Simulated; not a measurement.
# CoO3Ca2, r2SCAN +U: a self-consistent calculation at fixed positions

Program: an electronic-structure code (development build), plane waves with its own PAW datasets. The cell is strained, with displaced atoms. It was generated, and needn't be a real material.

## Input

Lengths are in Å, energies in eV and positions fractional. Keys for the starting density, mixing and convergence are left out.

```yaml
crystal:
  lattice:
    - [2.309417, 2.26733, -0.025712]
    - [2.382863, -2.345218, -0.008887]
    - [1.567221, 0.014883, -10.49556]
  atoms:
    - { symbol: Co, position: [0.680951, 0.717381, 0.497551] }
    - { symbol: O, position: [0.161176, 0.171322, 0.503945] }
    - { symbol: O, position: [0.885995, 0.844198, 0.327607] }
    - { symbol: Ca, position: [0.344366, 0.218688, 0.267997] }
    - { symbol: Ca, position: [0.193356, 0.230117, 0.707832] }
    - { symbol: O, position: [0.695818, 0.646071, 0.660942] }
kpoints:
  mp_grid: { grid: [6, 5, 2], shift: [0.5, 0.5, 0.0] }
magnetization:
  spin_polarized: true
scf:
  occupations: { method: fermi_dirac }
hamiltonian:
  pseudopotentials: { kind: paw }
  xc: r2scan
  hubbard: { projectors: atomic, sites: [{ species: Co, l: d, u_eff: 6.55 }] }
basis:
  ecutwfc: 500
```

## Result

- Free energy: -10482.0126 eV per cell, -1747.0021 eV per atom (its zero depends on the PAW datasets)
- Energy extrapolated to zero smearing: -10481.9909 eV per cell
- Valence electrons: 55
- k-points at the start of the run: 30
- Spin: collinear
- Total spin moment of the cell: about 2.7 μB

Electrons near each atom are the smooth valence density's integral over a sphere (radii in Å: Co 1.39, O 0.95, Ca 1.40). The spheres may overlap, only waves up to 11 Å⁻¹ are summed, and the values aren't ionic charges. The spin moments are the program's own, from other spheres that don't overlap.

| Atom | Electrons | Spin moment, μB |
|---|---|---|
| Co 1 | 17.03 | 2.30 |
| O 2 | 5.64 | -0.05 |
| O 3 | 5.79 | -0.02 |
| Ca 4 | 8.84 | 0.00 |
| Ca 5 | 8.80 | 0.01 |
| O 6 | 5.84 | -0.03 |

Eigenvalues of the Hubbard occupation matrices (spin up; spin down):

- Co 1 3d: 0.94 0.99 0.99 1.00 1.00; 0.08 0.09 0.26 0.99 1.00

Long-wave Fourier components of the smooth valence density, as its integral over the cell times exp(-iG·r), in electrons:

| h k l | d, Å | Re | Im |
|---|---|---|---|
| 0 0 1 | 10.483 | -31.9 | -0.58 |
| 0 0 2 | 5.242 | 0.52 | -2.45 |
| 0 0 3 | 3.494 | -1.33 | 2.43 |
| 0 1 0 | 3.324 | 1.36 | 4.29 |
| 0 1 1 | 3.270 | 0.80 | -15.3 |
| 1 0 0 | 3.215 | -2.10 | 4.74 |
| 1 0 1 | 3.176 | 1.58 | -8.50 |
| 0 1 -1 | 3.076 | -0.16 | -4.64 |
| 1 0 -1 | 2.981 | 2.11 | -9.84 |
| 0 1 2 | 2.952 | -4.24 | 18.7 |
| 1 0 2 | 2.890 | -3.42 | 14.8 |
| 0 1 -2 | 2.682 | -0.28 | 9.64 |
| 0 0 4 | 2.621 | 18.8 | 1.97 |
| 1 0 -2 | 2.612 | -1.95 | 9.76 |

This state isn't known to be the ground state.
